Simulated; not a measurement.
# Nb2N2, a composed functional: a self-consistent calculation at fixed positions

Program: an electronic-structure code (development build), plane waves with its own PAW datasets. The cell matches entry 9008874 of the Crystallography Open Database, at 1.032 times its volume per atom.

## Input

Lengths are in Å, energies in eV and positions fractional. Keys for the starting density, mixing and convergence are left out.

```yaml
crystal:
  lattice:
    - [3.04887103, 0.0, 0.0]
    - [-1.52443552, 2.64040114, 0.0]
    - [0.0, 0.0, 5.6389461]
  atoms:
    - { symbol: Nb, position: [0.33333, 0.66667, 0.0] }
    - { symbol: Nb, position: [0.66666, 0.33333, 0.5] }
    - { symbol: "N", position: [0.33333, 0.66667, 0.385] }
    - { symbol: "N", position: [0.66666, 0.33333, 0.885] }
kpoints:
  mp_grid: { grid: [7, 7, 3], shift: [0.0, 0.0, 0.5] }
magnetization:
  spin_polarized: false
scf:
  occupations: { method: fermi_dirac }
  lower_state_search: "off"
hamiltonian:
  pseudopotentials: { kind: paw }
  xc: { exchange: { pbe: 0.18, b88: 0.82 }, correlation: lyp }
basis:
  ecutwfc: 420
```

## Result

- Free energy: -9895.4083 eV per cell, -2473.8521 eV per atom (its zero depends on the PAW datasets)
- Energy extrapolated to zero smearing: -9895.3816 eV per cell
- Valence electrons: 36
- k-points at the start of the run: 16
- Spin: not polarised

Electrons near each atom are the smooth valence density's integral over a sphere (radii in Å: Nb 1.40, N 1.02). The spheres may overlap, only waves up to 11 Å⁻¹ are summed, and the values aren't ionic charges.

| Atom | Electrons |
|---|---|
| Nb 1 | 12.57 |
| Nb 2 | 12.57 |
| N 3 | 5.48 |
| N 4 | 5.48 |

Long-wave Fourier components of the smooth valence density, as its integral over the cell times exp(-iG·r), in electrons:

| h k l | d, Å | Re | Im |
|---|---|---|---|
| 0 0 2 | 2.820 | 13.6 | 6.55 |
| 0 1 0 | 2.640 | -8.99 | 0.00 |
| 1 0 0 | 2.640 | -8.99 | 0.00 |
| 1 -1 0 | 2.640 | -8.99 | 0.00 |
| 0 1 1 | 2.391 | 3.21 | 5.22 |
| 0 1 -1 | 2.391 | -3.21 | 5.22 |
| 1 0 1 | 2.391 | -3.21 | -5.22 |
| 1 0 -1 | 2.391 | 3.21 | -5.22 |
| 1 -1 1 | 2.391 | 3.21 | 5.22 |
| 1 -1 -1 | 2.391 | -3.21 | 5.22 |
| 0 1 2 | 1.927 | -3.78 | -2.02 |
| 0 1 -2 | 1.927 | -3.78 | 2.02 |
| 1 0 2 | 1.927 | -3.78 | -2.02 |
| 1 0 -2 | 1.927 | -3.78 | 2.02 |

This state isn't known to be the ground state.
